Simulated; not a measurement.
# SnSe4Ag2Hg, HSE06: a self-consistent calculation at fixed positions

Program: an electronic-structure code (development build), plane waves with its own PAW datasets. The cell is a known structure type with other elements put in, then strained and with its atoms displaced. It was generated, and needn't be a real material.

## Input

Lengths are in Å, energies in eV and positions fractional. Keys for the starting density, mixing and convergence are left out.

```yaml
crystal:
  lattice:
    - [0.003346, 6.135641, 0.064283]
    - [6.101623, 0.003346, 0.082853]
    - [2.971335, 3.006532, -5.972773]
  atoms:
    - { symbol: Sn, position: [0.46675, 0.497909, 0.990964] }
    - { symbol: Se, position: [0.419206, 0.464859, 0.707163] }
    - { symbol: Se, position: [0.578837, 0.102674, 0.275195] }
    - { symbol: Se, position: [0.918746, 0.888546, 0.715876] }
    - { symbol: Se, position: [0.123579, 0.54706, 0.296337] }
    - { symbol: Ag, position: [0.766882, 0.301481, 0.471522] }
    - { symbol: Ag, position: [0.272185, 0.784653, 0.453602] }
    - { symbol: Hg, position: [0.928753, 0.927842, 0.037128] }
kpoints:
  mp_grid: { grid: [2, 2, 2], shift: [0, 0, 0] }
magnetization:
  spin_polarized: false
scf:
  occupations: { method: fermi_dirac }
hamiltonian:
  pseudopotentials: { kind: paw }
  xc: hse06
basis:
  ecutwfc: 420
```

## Result

The hybrid ran on the mesh above. Its free energy and density were then corrected to a 3×3×3 mesh, by adding the change that a PBE run showed between the two meshes.

- Free energy: -56914.4767 eV per cell, -7114.3096 eV per atom (its zero depends on the PAW datasets)
- Valence electrons: 136
- k-points at the start of the run: 8
- Spin: not polarised

Electrons near each atom are the smooth valence density's integral over a sphere (radii in Å: Sn 1.40, Se 1.40, Ag 1.40, Hg 1.40). The spheres may overlap, only waves up to 11 Å⁻¹ are summed, and the values aren't ionic charges.

| Atom | Electrons |
|---|---|
| Sn 1 | 12.26 |
| Se 2 | 15.22 |
| Se 3 | 15.18 |
| Se 4 | 15.01 |
| Se 5 | 15.32 |
| Ag 6 | 18.23 |
| Ag 7 | 18.39 |
| Hg 8 | 18.52 |

Long-wave Fourier components of the smooth valence density, as its integral over the cell times exp(-iG·r), in electrons:

| h k l | d, Å | Re | Im |
|---|---|---|---|
| 0 0 1 | 6.044 | -17.4 | -11.2 |
| 1 0 0 | 5.517 | 1.31 | 1.98 |
| 0 1 0 | 5.506 | -2.96 | 9.41 |
| 1 0 1 | 5.425 | 1.13 | 5.36 |
| 0 1 1 | 5.388 | 2.00 | 0.87 |
| 1 1 1 | 4.327 | -6.73 | 32.6 |
| 1 -1 0 | 4.324 | -3.85 | 2.73 |
| 1 1 0 | 3.576 | 46.2 | 43.1 |
| 1 -1 1 | 3.524 | 50.2 | 52.1 |
| 1 -1 -1 | 3.509 | 47.1 | -44.1 |
| 1 1 2 | 3.463 | 45.9 | -35.9 |
| 0 1 -1 | 3.405 | 13.1 | 9.15 |
| 1 0 -1 | 3.400 | 6.05 | 6.09 |
| 1 0 2 | 3.336 | 12.2 | 1.54 |

This state isn't known to be the ground state.
